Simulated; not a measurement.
# Cu2Nd2Pb2, r2SCAN: a self-consistent calculation at fixed positions

Program: an electronic-structure code (development build), plane waves with its own PAW datasets. The cell is a known structure type with other elements put in, at an estimated volume. It was generated, and needn't be a real material.

## Input

Lengths are in Å, energies in eV and positions fractional. Keys for the starting density, mixing and convergence are left out.

```yaml
crystal:
  lattice:
    - [4.787978, 0.0, 0.0]
    - [-2.393989, 4.146512, 0.0]
    - [0.0, 0.0, 7.185381]
  atoms:
    - { symbol: Cu, position: [0.3333, 0.6667, 0.25] }
    - { symbol: Cu, position: [0.6666, 0.3333, 0.75] }
    - { symbol: Nd, position: [0.0, 0.0, 0.0] }
    - { symbol: Nd, position: [0.0, 0.0, 0.5] }
    - { symbol: Pb, position: [0.3333, 0.6667, 0.75] }
    - { symbol: Pb, position: [0.6666, 0.3333, 0.25] }
kpoints:
  mp_grid: { grid: [4, 4, 3], shift: [0.0, 0.0, 0.0] }
magnetization:
  spin_polarized: false
scf:
  occupations: { method: fermi_dirac, width: 0.1269 }
  lower_state_search: standard
hamiltonian:
  pseudopotentials: { kind: paw }
  xc: r2scan
basis:
  ecutwfc: 500
```

## Result

- Free energy: -51791.6459 eV per cell, -8631.9410 eV per atom (its zero depends on the PAW datasets)
- Energy extrapolated to zero smearing: -51791.1368 eV per cell
- Valence electrons: 94
- k-points at the start of the run: 14
- Spin: not polarised

Electrons near each atom are the smooth valence density's integral over a sphere (radii in Å: Cu 1.40, Nd 1.40, Pb 1.40). The spheres may overlap, only waves up to 11 Å⁻¹ are summed, and the values aren't ionic charges.

| Atom | Electrons |
|---|---|
| Cu 1 | 18.42 |
| Cu 2 | 18.42 |
| Nd 3 | 11.51 |
| Nd 4 | 11.51 |
| Pb 5 | 12.24 |
| Pb 6 | 12.24 |

Long-wave Fourier components of the smooth valence density, as the integral over the cell of the density times exp(-iG·r), in electrons:

| h k l | d, Å | Re | Im |
|---|---|---|---|
| 0 1 0 | 4.146 | -8.30 | 0.00 |
| 1 0 0 | 4.146 | -8.31 | -0.01 |
| 1 -1 0 | 4.146 | -8.31 | -0.01 |
| 0 0 2 | 3.593 | -33.2 | 0.00 |
| 0 1 1 | 3.591 | 11.7 | 0.00 |
| 0 1 -1 | 3.591 | -11.7 | 0.00 |
| 1 0 1 | 3.591 | -11.7 | 0.00 |
| 1 0 -1 | 3.591 | 11.7 | 0.00 |
| 1 -1 1 | 3.591 | 11.7 | 0.00 |
| 1 -1 -1 | 3.591 | -11.7 | 0.00 |
| 0 1 2 | 2.715 | 32.0 | 0.00 |
| 0 1 -2 | 2.715 | 32.0 | 0.00 |
| 1 0 2 | 2.715 | 32.0 | 0.01 |
| 1 0 -2 | 2.715 | 32.0 | 0.01 |

This state isn't known to be the ground state. Spin polarisation was switched off, and a magnetic state may lie much lower.
